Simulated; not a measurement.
# K6Rh2, r2SCAN: a self-consistent calculation at fixed positions

Program: an electronic-structure code (development build), plane waves with its own PAW datasets. The cell is a known structure type with other elements put in, at an estimated volume. It was generated, and needn't be a real material.

## Input

Lengths are in Å, energies in eV and positions fractional. Keys for the starting density, mixing and convergence are left out.

```yaml
crystal:
  lattice:
    - [6.835947, 0.0, 0.0]
    - [-3.417974, 5.92011, 0.0]
    - [0.0, 0.0, 6.369201]
  atoms:
    - { symbol: K, position: [0.0, 0.6667, 0.25] }
    - { symbol: K, position: [0.3333, 0.3333, 0.25] }
    - { symbol: K, position: [0.6667, 0.0, 0.25] }
    - { symbol: K, position: [0.3333, 0.0, 0.75] }
    - { symbol: K, position: [0.6667, 0.6667, 0.75] }
    - { symbol: K, position: [0.0, 0.3333, 0.75] }
    - { symbol: Rh, position: [0.3333, 0.6667, 0.5] }
    - { symbol: Rh, position: [0.6667, 0.3333, 0.0] }
kpoints:
  mp_grid: { grid: [3, 3, 3], shift: [0.0, 0.0, 0.0] }
magnetization:
  spin_polarized: false
scf:
  occupations: { method: gaussian, width: 0.0164 }
  lower_state_search: "off"
hamiltonian:
  pseudopotentials: { kind: paw }
  xc: r2scan
basis:
  ecutwfc: 500
```

## Result

- Free energy: -22079.0898 eV per cell, -2759.8862 eV per atom (its zero depends on the PAW datasets)
- Energy extrapolated to zero smearing: -22079.0890 eV per cell
- Valence electrons: 88
- k-points at the start of the run: 8
- Spin: not polarised

Electrons near each atom are the smooth valence density's integral over a sphere (radii in Å: K 1.40, Rh 1.40). The spheres may overlap, only waves up to 11 Å⁻¹ are summed, and the values aren't ionic charges.

| Atom | Electrons |
|---|---|
| K 1 | 7.97 |
| K 2 | 7.97 |
| K 3 | 7.97 |
| K 4 | 7.97 |
| K 5 | 7.97 |
| K 6 | 7.97 |
| Rh 7 | 16.33 |
| Rh 8 | 16.33 |

Long-wave Fourier components of the smooth valence density, as its integral over the cell times exp(-iG·r), in electrons:

| h k l | d, Å | Re | Im |
|---|---|---|---|
| 0 1 0 | 5.920 | -15.4 | 0.00 |
| 1 0 0 | 5.920 | -15.4 | 0.00 |
| 1 -1 0 | 5.920 | -15.4 | 0.00 |
| 0 1 1 | 4.336 | 0.00 | -24.0 |
| 0 1 -1 | 4.336 | 0.00 | -24.0 |
| 1 0 1 | 4.336 | 0.00 | 24.0 |
| 1 0 -1 | 4.336 | 0.00 | 24.0 |
| 1 -1 1 | 4.336 | 0.00 | -23.9 |
| 1 -1 -1 | 4.336 | 0.00 | -23.9 |
| 1 1 0 | 3.418 | 7.12 | 0.00 |
| 1 -2 0 | 3.418 | 7.12 | 0.00 |
| 2 -1 0 | 3.418 | 7.12 | 0.00 |
| 0 0 2 | 3.185 | -9.14 | 0.00 |
| 1 1 1 | 3.012 | 26.2 | 0.00 |

This state isn't known to be the ground state.
